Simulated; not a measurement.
# Se4HgIn2, a composed functional: a self-consistent calculation at fixed positions

Program: an electronic-structure code (development build), plane waves with its own PAW datasets. The cell is strained, with displaced atoms. It was generated, and needn't be a real material.

## Input

Lengths are in Å, energies in eV and positions fractional. Keys for the starting density, mixing and convergence are left out.

```yaml
crystal:
  lattice:
    - [0.02521, 5.874648, 0.040855]
    - [5.844064, 0.02521, -0.040053]
    - [2.975635, 2.90811, -5.877182]
  atoms:
    - { symbol: Se, position: [0.357867, 0.407714, 0.725807] }
    - { symbol: Se, position: [0.566434, 0.093148, 0.276386] }
    - { symbol: Se, position: [0.922922, 0.871212, 0.712523] }
    - { symbol: Se, position: [0.160735, 0.644058, 0.246519] }
    - { symbol: Hg, position: [0.992146, 0.014498, 0.990148] }
    - { symbol: In, position: [0.71228, 0.252012, 0.519957] }
    - { symbol: In, position: [0.473211, 0.489568, 0.014283] }
kpoints:
  mp_grid: { grid: [4, 4, 3], shift: [0.0, 0.0, 0.0] }
magnetization:
  spin_polarized: false
scf:
  occupations: { method: fermi_dirac, width: 0.1437 }
  lower_state_search: "off"
hamiltonian:
  pseudopotentials: { kind: paw }
  xc: { exchange: { rpbe: 0.73, pbe: 0.27 }, correlation: lyp }
basis:
  ecutwfc: 420
```

## Result

- Free energy: -46906.6802 eV per cell, -6700.9543 eV per atom (its zero depends on the PAW datasets)
- Energy extrapolated to zero smearing: -46906.6736 eV per cell
- Valence electrons: 110
- k-points at the start of the run: 26
- Spin: not polarised

Electrons near each atom are the smooth valence density's integral over a sphere (radii in Å: Se 1.40, Hg 1.40, In 1.40). The spheres may overlap, only waves up to 11 Å⁻¹ are summed, and the values aren't ionic charges.

| Atom | Electrons |
|---|---|
| Se 1 | 15.14 |
| Se 2 | 15.04 |
| Se 3 | 14.97 |
| Se 4 | 15.09 |
| Hg 5 | 18.64 |
| In 6 | 11.45 |
| In 7 | 11.56 |

Long-wave Fourier components of the smooth valence density, as the integral over the cell of the density times exp(-iG·r), in electrons:

| h k l | d, Å | Re | Im |
|---|---|---|---|
| 0 0 1 | 5.877 | 9.85 | 1.07 |
| 1 0 0 | 5.284 | 2.35 | -1.28 |
| 0 1 1 | 5.262 | 6.33 | 5.42 |
| 1 0 1 | 5.225 | 6.32 | -1.85 |
| 0 1 0 | 5.204 | 7.17 | -6.89 |
| 1 1 1 | 4.161 | 13.6 | 1.53 |
| 1 -1 0 | 4.125 | 14.3 | -0.13 |
| 1 -1 -1 | 3.408 | 27.6 | -38.8 |
| 1 1 0 | 3.396 | 31.9 | 47.2 |
| 1 1 2 | 3.396 | 34.2 | -44.4 |
| 1 -1 1 | 3.345 | 26.4 | 49.2 |
| 1 0 -1 | 3.281 | 10.6 | -17.6 |
| 0 1 2 | 3.275 | 7.76 | -8.03 |
| 1 0 2 | 3.238 | 4.65 | 13.2 |

This state isn't known to be the ground state.
